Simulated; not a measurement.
# Hg2Rb4Se4, a composed functional: a self-consistent calculation at fixed positions

Program: an electronic-structure code (development build), plane waves with its own PAW datasets. The cell is a known structure type with other elements put in, then strained and with its atoms displaced. It was generated, and needn't be a real material.

## Input

Lengths are in Å, energies in eV and positions fractional. Keys for the starting density, mixing and convergence are left out.

```yaml
crystal:
  lattice:
    - [8.176288, -0.001389, -0.004488]
    - [-0.001753, 10.319803, 0.005525]
    - [-0.002584, 0.00252, 4.70747]
  atoms:
    - { symbol: Hg, position: [0.500833, 0.505658, 0.997623] }
    - { symbol: Hg, position: [0.000323, 0.995445, 0.012406] }
    - { symbol: Rb, position: [0.386755, 0.83476, 0.499541] }
    - { symbol: Rb, position: [0.60725, 0.17555, 0.51106] }
    - { symbol: Rb, position: [0.891392, 0.665166, 0.494286] }
    - { symbol: Rb, position: [0.105789, 0.332735, 0.504713] }
    - { symbol: Se, position: [0.233644, 0.591984, 0.00445] }
    - { symbol: Se, position: [0.76869, 0.407715, 0.997868] }
    - { symbol: Se, position: [0.725294, 0.905414, 0.023328] }
    - { symbol: Se, position: [0.269047, 0.091774, 0.99673] }
kpoints:
  mp_grid: { grid: [3, 2, 4], shift: [0.5, 0.0, 0.0] }
magnetization:
  spin_polarized: false
scf:
  occupations: { method: fermi_dirac }
  lower_state_search: "off"
hamiltonian:
  pseudopotentials: { kind: paw }
  xc: { exchange: rpw86, correlation: none }
basis:
  ecutwfc: 420
```

## Result

- Free energy: -62378.2286 eV per cell, -6237.8229 eV per atom (its zero depends on the PAW datasets)
- Energy extrapolated to zero smearing: -62378.2286 eV per cell
- Valence electrons: 140
- k-points at the start of the run: 14
- Spin: not polarised

Electrons near each atom are the smooth valence density's integral over a sphere (radii in Å: Hg 1.40, Rb 1.40, Se 1.40). The spheres may overlap, only waves up to 11 Å⁻¹ are summed, and the values aren't ionic charges.

| Atom | Electrons |
|---|---|
| Hg 1 | 18.68 |
| Hg 2 | 18.64 |
| Rb 3 | 7.44 |
| Rb 4 | 7.43 |
| Rb 5 | 7.43 |
| Rb 6 | 7.44 |
| Se 7 | 15.05 |
| Se 8 | 15.02 |
| Se 9 | 14.99 |
| Se 10 | 15.01 |

Long-wave Fourier components of the smooth valence density, as its integral over the cell times exp(-iG·r), in electrons:

| h k l | d, Å | Re | Im |
|---|---|---|---|
| 0 1 0 | 10.320 | -0.48 | 1.12 |
| 1 0 0 | 8.176 | -0.64 | -0.15 |
| 1 -1 0 | 6.410 | 18.2 | -0.42 |
| 1 1 0 | 6.408 | 18.5 | -1.11 |
| 0 2 0 | 5.160 | 42.0 | 0.36 |
| 0 0 1 | 4.707 | 61.7 | -2.55 |
| 1 -2 0 | 4.364 | 35.7 | -2.26 |
| 1 2 0 | 4.363 | -35.5 | 0.80 |
| 0 1 1 | 4.285 | 2.26 | -1.16 |
| 0 1 -1 | 4.281 | -2.23 | 3.74 |
| 2 0 0 | 4.088 | -15.5 | -0.62 |
| 1 0 -1 | 4.082 | -2.42 | 1.42 |
| 1 0 1 | 4.078 | 0.71 | -1.55 |
| 2 -1 0 | 3.801 | 11.7 | -0.96 |

This state isn't known to be the ground state.
